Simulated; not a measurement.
# O2F6, a composed functional: a self-consistent calculation at fixed positions

Program: an electronic-structure code (development build), plane waves with its own PAW datasets. The cell is a known structure type with other elements put in, at an estimated volume. It was generated, and needn't be a real material.

## Input

Lengths are in Å, energies in eV and positions fractional. Keys for the starting density, mixing and convergence are left out.

```yaml
crystal:
  lattice:
    - [4.440379, 0.0, 0.0]
    - [-2.22019, 3.845482, 0.0]
    - [-2.22019, 1.281824, 4.203406]
  atoms:
    - { symbol: O, position: [0.0, 0.0, 0.0] }
    - { symbol: O, position: [0.5, 0.5, 0.5] }
    - { symbol: F, position: [0.91, 0.75, 0.75] }
    - { symbol: F, position: [0.25, 0.41, 0.75] }
    - { symbol: F, position: [0.59, 0.09, 0.75] }
    - { symbol: F, position: [0.09, 0.25, 0.25] }
    - { symbol: F, position: [0.75, 0.59, 0.25] }
    - { symbol: F, position: [0.41, 0.91, 0.25] }
kpoints:
  mp_grid: { grid: [5, 5, 4], shift: [0.0, 0.0, 0.0] }
magnetization:
  spin_polarized: false
scf:
  occupations: { method: tetrahedron }
  lower_state_search: "off"
hamiltonian:
  pseudopotentials: { kind: paw }
  xc:
    exchange: { pbe: { weight: 1.0, kappa: 0.588, mu: 0.1321 } }
    correlation: pbe
basis:
  ecutwfc: 420
```

## Result

- Free energy: -5888.3849 eV per cell, -736.0481 eV per atom (its zero depends on the PAW datasets)
- Valence electrons: 54
- k-points at the start of the run: 33
- Spin: not polarised

Electrons near each atom are the smooth valence density's integral over a sphere (radii in Å: O 0.95, F 0.96). The spheres may overlap, only waves up to 11 Å⁻¹ are summed, and the values aren't ionic charges.

| Atom | Electrons |
|---|---|
| O 1 | 5.10 |
| O 2 | 5.10 |
| F 3 | 6.46 |
| F 4 | 6.46 |
| F 5 | 6.46 |
| F 6 | 6.46 |
| F 7 | 6.46 |
| F 8 | 6.46 |

Long-wave Fourier components of the smooth valence density, as its integral over the cell times exp(-iG·r), in electrons:

| h k l | d, Å | Re | Im |
|---|---|---|---|
| 1 0 -1 | 3.283 | 9.14 | 0.00 |
| 1 -1 0 | 3.283 | 9.15 | 0.00 |
| 0 1 1 | 3.283 | 9.14 | 0.00 |
| 0 1 -1 | 2.438 | 6.01 | 0.00 |
| 1 0 1 | 2.438 | 6.01 | 0.00 |
| 1 -1 -2 | 2.438 | 6.01 | 0.00 |
| 2 -1 -1 | 2.220 | -6.63 | 0.00 |
| 1 1 0 | 2.220 | -6.63 | 0.00 |
| 1 -2 -1 | 2.220 | -6.63 | 0.00 |
| 0 0 2 | 2.102 | -18.5 | 0.00 |
| 1 1 1 | 1.963 | -19.7 | 0.00 |
| 1 1 -1 | 1.963 | 19.7 | 0.00 |
| 1 -2 0 | 1.963 | -19.7 | 0.00 |
| 1 -2 -2 | 1.963 | 19.7 | 0.00 |

This state isn't known to be the ground state.
